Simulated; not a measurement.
# Ni4As4S4, a composed functional: a self-consistent calculation at fixed positions

Program: an electronic-structure code (development build), plane waves with its own PAW datasets. The cell is a slab in vacuum. It was generated, and needn't be a real material.

## Input

Lengths are in Å, energies in eV and positions fractional. Keys for the starting density, mixing and convergence are left out.

```yaml
crystal:
  lattice:
    - [5.675361, 0.0, 0.0]
    - [0.271464, 5.442989, 0.0]
    - [0.0, 0.0, 16.04567]
  atoms:
    - { symbol: Ni, position: [0.002005, 0.00277, 0.165016] }
    - { symbol: Ni, position: [0.516667, 0.018906, 0.345551] }
    - { symbol: Ni, position: [0.503687, 0.515021, 0.165502] }
    - { symbol: Ni, position: [0.01017, 0.506967, 0.347488] }
    - { symbol: As, position: [0.614291, 0.616879, 0.020248] }
    - { symbol: As, position: [0.89183, 0.397749, 0.203153] }
    - { symbol: As, position: [0.126115, 0.887617, 0.299883] }
    - { symbol: As, position: [0.381764, 0.126973, 0.119726] }
    - { symbol: S, position: [0.384463, 0.397795, 0.302825] }
    - { symbol: S, position: [0.113209, 0.61472, 0.117059] }
    - { symbol: S, position: [0.893497, 0.122636, 0.020572] }
    - { symbol: S, position: [0.620195, 0.907053, 0.205327] }
kpoints:
  mp_grid: { grid: [3, 4, 1], shift: [0.5, 0.0, 0.0] }
magnetization:
  spin_polarized: false
scf:
  occupations: { method: fermi_dirac }
  lower_state_search: "off"
hamiltonian:
  pseudopotentials: { kind: paw }
  xc: { exchange: { pbe: 0.72, slater: 0.28 }, correlation: pbe }
basis:
  ecutwfc: 420
```

## Result

- Free energy: -46090.4626 eV per cell, -3840.8719 eV per atom (its zero depends on the PAW datasets)
- Energy extrapolated to zero smearing: -46090.3372 eV per cell
- Valence electrons: 156
- k-points at the start of the run: 7
- Spin: not polarised

Electrons near each atom are the smooth valence density's integral over a sphere (radii in Å: Ni 1.38, As 1.40, S 1.32). The spheres may overlap, only waves up to 11 Å⁻¹ are summed, and the values aren't ionic charges.

| Atom | Electrons |
|---|---|
| Ni 1 | 18.01 |
| Ni 2 | 17.32 |
| Ni 3 | 17.90 |
| Ni 4 | 17.39 |
| As 5 | 13.48 |
| As 6 | 14.18 |
| As 7 | 13.90 |
| As 8 | 14.01 |
| S 9 | 5.25 |
| S 10 | 5.34 |
| S 11 | 4.95 |
| S 12 | 5.42 |

Long-wave Fourier components of the smooth valence density, as the integral over the cell of the density times exp(-iG·r), in electrons:

| h k l | d, Å | Re | Im |
|---|---|---|---|
| 0 0 1 | 16.046 | 32.8 | -116 |
| 0 0 2 | 8.023 | -40.3 | -21.1 |
| 1 0 0 | 5.668 | 0.35 | -0.63 |
| 0 1 0 | 5.443 | -1.04 | -0.41 |
| 0 0 3 | 5.349 | 5.35 | -7.54 |
| 1 0 1 | 5.345 | -16.8 | 2.76 |
| 1 0 -1 | 5.345 | -3.43 | 16.2 |
| 0 1 1 | 5.154 | -8.67 | -3.84 |
| 0 1 -1 | 5.154 | -2.43 | 1.61 |
| 1 0 2 | 4.629 | -11.5 | 16.6 |
| 1 0 -2 | 4.629 | -19.6 | 2.65 |
| 0 1 2 | 4.504 | -14.1 | 7.13 |
| 0 1 -2 | 4.504 | 3.06 | 1.52 |
| 1 1 0 | 4.027 | -0.66 | -12.8 |

This state isn't known to be the ground state. Spin polarisation was switched off, and a magnetic state may lie much lower.
